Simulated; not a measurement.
# N8Zn2Rb4Ge2, a composed functional: a self-consistent calculation at fixed positions

Program: an electronic-structure code (development build), plane waves with its own PAW datasets. The cell is a known structure type with other elements put in, at an estimated volume. It was generated, and needn't be a real material.

## Input

Lengths are in Å, energies in eV and positions fractional. Keys for the starting density, mixing and convergence are left out.

```yaml
crystal:
  lattice:
    - [8.171512, 0.0, 0.0]
    - [0.0, 6.432482, 0.0]
    - [0.027076, 0.0, 6.307078]
  atoms:
    - { symbol: "N", position: [0.265, 0.773, 0.337] }
    - { symbol: "N", position: [0.765, 0.227, 0.837] }
    - { symbol: Zn, position: [0.014, 0.189, 0.004] }
    - { symbol: Zn, position: [0.514, 0.811, 0.504] }
    - { symbol: "N", position: [0.737, 0.647, 0.427] }
    - { symbol: "N", position: [0.237, 0.353, 0.927] }
    - { symbol: "N", position: [0.537, 0.109, 0.391] }
    - { symbol: "N", position: [0.037, 0.891, 0.891] }
    - { symbol: Rb, position: [0.75, 0.698, 0.0] }
    - { symbol: Rb, position: [0.25, 0.302, 0.5] }
    - { symbol: Ge, position: [0.261, 0.684, 0.001] }
    - { symbol: Ge, position: [0.761, 0.316, 0.501] }
    - { symbol: "N", position: [0.927, 0.167, 0.334] }
    - { symbol: "N", position: [0.427, 0.833, 0.834] }
    - { symbol: Rb, position: [0.501, 0.199, 0.012] }
    - { symbol: Rb, position: [0.001, 0.801, 0.512] }
kpoints:
  mp_grid: { grid: [3, 3, 3], shift: [0.5, 0.5, 0.5] }
magnetization:
  spin_polarized: false
scf:
  occupations: { method: fermi_dirac }
  lower_state_search: "off"
hamiltonian:
  pseudopotentials: { kind: paw }
  xc: { exchange: r2scan, correlation: pbesol }
basis:
  ecutwfc: 500
```

## Result

- Free energy: -31483.4825 eV per cell, -1967.7177 eV per atom (its zero depends on the PAW datasets)
- Energy extrapolated to zero smearing: -31483.1225 eV per cell
- Valence electrons: 128
- k-points at the start of the run: 10
- Spin: not polarised

Electrons near each atom are the smooth valence density's integral over a sphere (radii in Å: N 1.02, Zn 1.40, Rb 1.40, Ge 1.40). The spheres may overlap, only waves up to 11 Å⁻¹ are summed, and the values aren't ionic charges.

| Atom | Electrons |
|---|---|
| N 1 | 4.46 |
| N 2 | 4.46 |
| Zn 3 | 11.20 |
| Zn 4 | 11.20 |
| N 5 | 4.53 |
| N 6 | 4.53 |
| N 7 | 4.48 |
| N 8 | 4.48 |
| Rb 9 | 7.48 |
| Rb 10 | 7.48 |
| Ge 11 | 12.82 |
| Ge 12 | 12.82 |
| N 13 | 4.56 |
| N 14 | 4.56 |
| Rb 15 | 7.61 |
| Rb 16 | 7.61 |

Long-wave Fourier components of the smooth valence density, as its integral over the cell times exp(-iG·r), in electrons:

| h k l | d, Å | Re | Im |
|---|---|---|---|
| 0 1 0 | 6.433 | 5.69 | 0.00 |
| 1 1 0 | 5.054 | 13.9 | -10.8 |
| 1 -1 0 | 5.054 | -13.9 | 10.8 |
| 1 0 1 | 5.003 | 10.4 | -19.1 |
| 1 0 -1 | 4.982 | 8.61 | -19.2 |
| 0 1 1 | 4.503 | -0.81 | -0.31 |
| 0 1 -1 | 4.503 | 0.81 | -0.31 |
| 2 0 0 | 4.086 | -6.82 | 2.64 |
| 1 1 1 | 3.949 | 6.02 | 8.27 |
| 1 -1 1 | 3.949 | 6.02 | 8.27 |
| 1 1 -1 | 3.939 | 7.36 | 6.81 |
| 1 -1 -1 | 3.939 | 7.36 | 6.81 |
| 2 1 0 | 3.449 | 32.1 | -1.05 |
| 2 -1 0 | 3.449 | 32.1 | -1.05 |

This state isn't known to be the ground state.
